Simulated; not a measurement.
# Au2Cl2, PBE: a self-consistent calculation at fixed positions

Program: an electronic-structure code (development build), plane waves with its own PAW datasets. The cell is a known structure type with other elements put in, at an estimated volume. It was generated, and needn't be a real material.

## Input

Lengths are in Å, energies in eV and positions fractional. Keys for the starting density, mixing and convergence are left out.

```yaml
crystal:
  lattice:
    - [4.062793, 0.0, 0.0]
    - [-2.031397, 3.518483, 0.0]
    - [0.0, 0.0, 6.670878]
  atoms:
    - { symbol: Au, position: [0.33333, 0.66667, 0.0] }
    - { symbol: Au, position: [0.66666, 0.33333, 0.5] }
    - { symbol: Cl, position: [0.33333, 0.66667, 0.385] }
    - { symbol: Cl, position: [0.66666, 0.33333, 0.885] }
kpoints:
  mp_grid: { grid: [5, 5, 3], shift: [0.0, 0.0, 0.0] }
magnetization:
  spin_polarized: false
scf:
  occupations: { method: cold, width: 0.01 }
  lower_state_search: "off"
hamiltonian:
  pseudopotentials: { kind: paw }
  xc: pbe
basis:
  ecutwfc: 420
```

## Result

- Free energy: -28456.7697 eV per cell, -7114.1924 eV per atom (its zero depends on the PAW datasets)
- Energy extrapolated to zero smearing: -28456.7697 eV per cell
- Valence electrons: 52
- k-points at the start of the run: 10
- Spin: not polarised

Electrons near each atom are the smooth valence density's integral over a sphere (radii in Å: Au 1.40, Cl 1.28). The spheres may overlap, only waves up to 11 Å⁻¹ are summed, and the values aren't ionic charges.

| Atom | Electrons |
|---|---|
| Au 1 | 17.82 |
| Au 2 | 17.82 |
| Cl 3 | 6.31 |
| Cl 4 | 6.31 |

Long-wave Fourier components of the smooth valence density, as the integral over the cell of the density times exp(-iG·r), in electrons:

| h k l | d, Å | Re | Im |
|---|---|---|---|
| 0 1 0 | 3.518 | -17.4 | 0.00 |
| 1 0 0 | 3.518 | -17.4 | 0.00 |
| 1 -1 0 | 3.518 | -17.4 | 0.00 |
| 0 0 2 | 3.335 | 26.5 | 7.81 |
| 0 1 1 | 3.112 | 4.13 | 16.3 |
| 0 1 -1 | 3.112 | -4.13 | 16.3 |
| 1 0 1 | 3.112 | -4.13 | -16.3 |
| 1 0 -1 | 3.112 | 4.13 | -16.3 |
| 1 -1 1 | 3.112 | 4.13 | 16.3 |
| 1 -1 -1 | 3.112 | -4.13 | 16.3 |
| 0 1 2 | 2.421 | -9.69 | -2.35 |
| 0 1 -2 | 2.421 | -9.69 | 2.35 |
| 1 0 2 | 2.421 | -9.69 | -2.35 |
| 1 0 -2 | 2.421 | -9.69 | 2.35 |

This state isn't known to be the ground state.
